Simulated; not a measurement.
# DyN, LDA +U with spin-orbit coupling: a self-consistent calculation at fixed positions

Program: an electronic-structure code (development build), plane waves with its own PAW datasets. The cell is a known structure type with other elements put in, at an estimated volume. It was generated, and needn't be a real material.

## Input

Lengths are in Å, energies in eV and positions fractional. Keys for the starting density, mixing and convergence are left out.

```yaml
crystal:
  lattice:
    - [0.0, 2.45933034, 2.45933034]
    - [2.45933034, 0.0, 2.45933034]
    - [2.45933034, 2.45933034, 0.0]
  atoms:
    - { symbol: Dy, position: [0.0, 0.0, 0.0] }
    - { symbol: "N", position: [0.5, 0.5, 0.5] }
kpoints:
  mp_grid: { grid: [6, 6, 6], shift: [0.0, 0.0, 0.0] }
magnetization:
  noncollinear: true
  spin_orbit: true
scf:
  occupations: { method: fermi_dirac }
hamiltonian:
  pseudopotentials: { kind: paw_fr }
  xc: lda
  hubbard:
    projectors: all-electron-ortho-atomic
    sites: [{ species: Dy, l: f, u: 3.41, j: 0.65 }]
basis:
  ecutwfc: 420
```

## Result

- Free energy: -10776.4278 eV per cell, -5388.2139 eV per atom (its zero depends on the PAW datasets)
- Energy extrapolated to zero smearing: -10776.3663 eV per cell
- Valence electrons: 25
- k-points at the start of the run: 112 (the crystal's symmetry wasn't imposed)
- Spin: spinor wavefunctions, with every site's spin moment under 0.01 μB

Electrons near each atom are the smooth valence density's integral over a sphere (radii in Å: Dy 1.40, N 1.02). The spheres may overlap, only waves up to 11 Å⁻¹ are summed, and the values aren't ionic charges.

| Atom | Electrons |
|---|---|
| Dy 1 | 17.92 |
| N 2 | 4.76 |

Eigenvalues of the Hubbard occupation matrices (spin and orbital together):

- Dy 1 4f: 0.01 0.01 0.03 0.03 0.57 0.57 0.99 0.99 1.00 1.00 1.00 1.00 1.00 1.00

Long-wave Fourier components of the smooth valence density, as its integral over the cell times exp(-iG·r), in electrons:

| h k l | d, Å | Re | Im |
|---|---|---|---|
| 0 0 1 | 2.840 | 8.76 | 0.00 |
| 0 1 0 | 2.840 | 8.76 | 0.00 |
| 1 0 0 | 2.840 | 8.76 | 0.00 |
| 1 1 1 | 2.840 | 8.76 | 0.00 |
| 0 1 1 | 2.459 | 13.6 | 0.00 |
| 1 0 1 | 2.459 | 13.5 | 0.00 |
| 1 1 0 | 2.459 | 13.5 | 0.00 |
| 0 1 -1 | 1.739 | 8.47 | 0.00 |
| 1 0 -1 | 1.739 | 8.47 | 0.00 |
| 1 1 2 | 1.739 | 8.47 | 0.00 |
| 1 -1 0 | 1.739 | 8.47 | 0.00 |
| 1 2 1 | 1.739 | 8.47 | 0.00 |
| 2 1 1 | 1.739 | 8.47 | 0.00 |
| 0 1 2 | 1.483 | 4.38 | 0.00 |

A later search on this cell and these settings reached a lower state, so the state above isn't the ground state. An open f shell has many self-consistent states, and a run often ends in a higher one.
